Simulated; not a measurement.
# Ga4Au4Ca4, BLYP: a self-consistent calculation at fixed positions

Program: an electronic-structure code (development build), plane waves with its own PAW datasets. The cell is strained, with displaced atoms. It was generated, and needn't be a real material.

## Input

Lengths are in Å, energies in eV and positions fractional. Keys for the starting density, mixing and convergence are left out.

```yaml
crystal:
  lattice:
    - [7.152451, -0.009552, 0.014746]
    - [-0.005958, 4.479654, -0.003732]
    - [0.015659, -0.006355, 7.622949]
  atoms:
    - { symbol: Ga, position: [0.183958, 0.253005, 0.081617] }
    - { symbol: Ga, position: [0.318176, 0.748149, 0.577529] }
    - { symbol: Ga, position: [0.686367, 0.245887, 0.419934] }
    - { symbol: Ga, position: [0.820305, 0.751419, 0.916417] }
    - { symbol: Au, position: [0.296142, 0.256068, 0.403644] }
    - { symbol: Au, position: [0.204647, 0.749638, 0.90922] }
    - { symbol: Au, position: [0.794589, 0.245973, 0.09322] }
    - { symbol: Au, position: [0.706846, 0.745243, 0.58881] }
    - { symbol: Ca, position: [0.008411, 0.256666, 0.705294] }
    - { symbol: Ca, position: [0.493585, 0.752513, 0.205894] }
    - { symbol: Ca, position: [0.498578, 0.25475, 0.799346] }
    - { symbol: Ca, position: [0.997199, 0.754816, 0.305009] }
kpoints:
  mp_grid: { grid: [3, 4, 3], shift: [0.5, 0.5, 0.5] }
magnetization:
  spin_polarized: false
scf:
  occupations: { method: fermi_dirac }
  lower_state_search: "off"
hamiltonian:
  pseudopotentials: { kind: paw }
  xc: blyp
basis:
  ecutwfc: 420
```

## Result

- Free energy: -75174.6375 eV per cell, -6264.5531 eV per atom (its zero depends on the PAW datasets)
- Energy extrapolated to zero smearing: -75174.5471 eV per cell
- Valence electrons: 168
- k-points at the start of the run: 18
- Spin: not polarised

Electrons near each atom are the smooth valence density's integral over a sphere (radii in Å: Ga 1.40, Au 1.40, Ca 1.40). The spheres may overlap, only waves up to 11 Å⁻¹ are summed, and the values aren't ionic charges.

| Atom | Electrons |
|---|---|
| Ga 1 | 12.20 |
| Ga 2 | 12.18 |
| Ga 3 | 12.19 |
| Ga 4 | 12.16 |
| Au 5 | 18.04 |
| Au 6 | 18.02 |
| Au 7 | 18.01 |
| Au 8 | 18.03 |
| Ca 9 | 8.55 |
| Ca 10 | 8.55 |
| Ca 11 | 8.54 |
| Ca 12 | 8.56 |

Long-wave Fourier components of the smooth valence density, as its integral over the cell times exp(-iG·r), in electrons:

| h k l | d, Å | Re | Im |
|---|---|---|---|
| 0 0 1 | 7.623 | -0.54 | -0.87 |
| 1 0 0 | 7.152 | 0.38 | -0.63 |
| 1 0 1 | 5.227 | 21.6 | -0.18 |
| 1 0 -1 | 5.205 | 21.9 | -1.49 |
| 0 1 0 | 4.480 | -0.83 | 0.02 |
| 0 1 -1 | 3.865 | 25.9 | -0.09 |
| 0 1 1 | 3.859 | -24.2 | -1.97 |
| 0 0 2 | 3.811 | 21.8 | 1.74 |
| 1 -1 0 | 3.801 | 0.41 | 0.80 |
| 1 1 0 | 3.792 | 0.13 | 1.41 |
| 2 0 0 | 3.576 | -46.5 | 1.24 |
| 1 -1 1 | 3.406 | -9.86 | 0.23 |
| 1 -1 -1 | 3.397 | -12.0 | -0.42 |
| 1 1 1 | 3.396 | 11.1 | -0.19 |

This state isn't known to be the ground state.
